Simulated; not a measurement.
# Tl2Re, a composed functional: a self-consistent calculation at fixed positions

Program: an electronic-structure code (development build), plane waves with its own PAW datasets. The cell is a known structure type with other elements put in, at an estimated volume. It was generated, and needn't be a real material.

## Input

Lengths are in Å, energies in eV and positions fractional. Keys for the starting density, mixing and convergence are left out.

```yaml
crystal:
  lattice:
    - [0.0, 3.194673, 3.194673]
    - [3.194673, 0.0, 3.194673]
    - [3.194673, 3.194673, 0.0]
  atoms:
    - { symbol: Tl, position: [0.25, 0.25, 0.25] }
    - { symbol: Tl, position: [0.75, 0.75, 0.75] }
    - { symbol: Re, position: [0.0, 0.0, 0.0] }
kpoints:
  mp_grid: { grid: [3, 3, 3], shift: [0, 0, 0] }
magnetization:
  spin_polarized: false
scf:
  occupations: { method: fermi_dirac }
hamiltonian:
  pseudopotentials: { kind: paw }
  xc: { exchange: pbesol, correlation: pbesol, exx: { coeff: 0.34 } }
basis:
  ecutwfc: 420
```

## Result

The hybrid ran on the mesh above. Its free energy and density were then corrected to a 5×5×5 mesh, by adding the change that a PBEsol run showed between the two meshes.

- Free energy: -33485.0322 eV per cell, -11161.6774 eV per atom (its zero depends on the PAW datasets)
- Valence electrons: 41
- k-points at the start of the run: 4
- Spin: not polarised

Electrons near each atom are the smooth valence density's integral over a sphere (radii in Å: Tl 1.40, Re 1.40). The spheres may overlap, only waves up to 11 Å⁻¹ are summed, and the values aren't ionic charges.

| Atom | Electrons |
|---|---|
| Tl 1 | 11.51 |
| Tl 2 | 11.51 |
| Re 3 | 13.73 |

Long-wave Fourier components of the smooth valence density, as its integral over the cell times exp(-iG·r), in electrons:

| h k l | d, Å | Re | Im |
|---|---|---|---|
| 0 0 1 | 3.689 | 9.95 | 0.00 |
| 0 1 0 | 3.689 | 9.95 | 0.00 |
| 1 0 0 | 3.689 | 9.95 | 0.00 |
| 1 1 1 | 3.689 | 9.95 | 0.00 |
| 0 1 1 | 3.195 | -5.89 | 0.00 |
| 1 0 1 | 3.195 | -5.89 | 0.00 |
| 1 1 0 | 3.195 | -5.89 | 0.00 |
| 1 2 1 | 2.259 | 15.1 | 0.00 |
| 2 1 1 | 2.259 | 15.1 | 0.00 |
| 0 1 -1 | 2.259 | 15.1 | 0.00 |
| 1 0 -1 | 2.259 | 15.1 | 0.00 |
| 1 1 2 | 2.259 | 15.1 | 0.00 |
| 1 -1 0 | 2.259 | 15.1 | 0.00 |
| 0 1 2 | 1.927 | 4.20 | 0.00 |

This state isn't known to be the ground state.
